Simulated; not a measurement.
# Sr6O2Ti2, PBE: a self-consistent calculation at fixed positions

Program: an electronic-structure code (development build), plane waves with its own PAW datasets. The cell is a known structure type with other elements put in, at an estimated volume. It was generated, and needn't be a real material.

## Input

Lengths are in Å, energies in eV and positions fractional. Keys for the starting density, mixing and convergence are left out.

```yaml
crystal:
  lattice:
    - [5.029487, 0.0, 0.0]
    - [0.0, 5.029487, 0.0]
    - [0.0, 0.0, 10.058974]
  atoms:
    - { symbol: Sr, position: [0.0, 0.5, 0.25] }
    - { symbol: Sr, position: [0.0, 0.5, 0.75] }
    - { symbol: Sr, position: [0.5, 0.0, 0.25] }
    - { symbol: Sr, position: [0.5, 0.0, 0.75] }
    - { symbol: Sr, position: [0.5, 0.5, 0.0] }
    - { symbol: Sr, position: [0.5, 0.5, 0.5] }
    - { symbol: O, position: [0.5, 0.5, 0.25] }
    - { symbol: O, position: [0.5, 0.5, 0.75] }
    - { symbol: Ti, position: [0.0, 0.0, 0.0], spin: 1.0 }
    - { symbol: Ti, position: [0.0, 0.0, 0.5], spin: -1.0 }
kpoints:
  mp_grid: { grid: [4, 4, 2], shift: [0.5, 0.5, 0.0] }
magnetization:
  spin_polarized: true
scf:
  occupations: { method: fermi_dirac, width: 0.0209 }
hamiltonian:
  pseudopotentials: { kind: paw }
  xc: pbe
basis:
  ecutwfc: 420
```

## Result

- Free energy: -27400.3459 eV per cell, -2740.0346 eV per atom (its zero depends on the PAW datasets)
- Energy extrapolated to zero smearing: -27400.3372 eV per cell
- Valence electrons: 96
- k-points at the start of the run: 6
- Spin: collinear
- Total spin moment of the cell: about 0.0 μB

Electrons near each atom are the smooth valence density's integral over a sphere (radii in Å: Sr 1.40, O 0.95, Ti 1.40). The spheres may overlap, only waves up to 11 Å⁻¹ are summed, and the values aren't ionic charges. The spin moments are the program's own, from other spheres that don't overlap.

| Atom | Electrons | Spin moment, μB |
|---|---|---|
| Sr 1 | 8.16 | 0.00 |
| Sr 2 | 8.16 | 0.00 |
| Sr 3 | 8.16 | 0.00 |
| Sr 4 | 8.16 | 0.00 |
| Sr 5 | 8.15 | 0.07 |
| Sr 6 | 8.15 | -0.07 |
| O 7 | 5.66 | 0.00 |
| O 8 | 5.66 | 0.00 |
| Ti 9 | 10.63 | 2.30 |
| Ti 10 | 10.63 | -2.30 |

Long-wave Fourier components of the smooth valence density, as its integral over the cell times exp(-iG·r), in electrons:

| h k l | d, Å | Re | Im |
|---|---|---|---|
| 0 0 2 | 5.029 | -5.83 | 0.00 |
| 0 1 0 | 5.029 | -5.77 | 0.00 |
| 1 0 0 | 5.029 | -5.77 | 0.00 |
| 0 1 2 | 3.556 | 15.3 | 0.00 |
| 0 1 -2 | 3.556 | 15.3 | 0.00 |
| 1 0 2 | 3.556 | 15.3 | 0.00 |
| 1 0 -2 | 3.556 | 15.3 | 0.00 |
| 1 1 0 | 3.556 | 15.3 | 0.00 |
| 1 -1 0 | 3.556 | 15.3 | 0.00 |
| 1 1 2 | 2.904 | 31.7 | 0.00 |
| 1 1 -2 | 2.904 | 31.7 | 0.00 |
| 1 -1 2 | 2.904 | 31.7 | 0.00 |
| 1 -1 -2 | 2.904 | 31.7 | 0.00 |
| 0 0 4 | 2.515 | 42.7 | 0.00 |

This state isn't known to be the ground state.
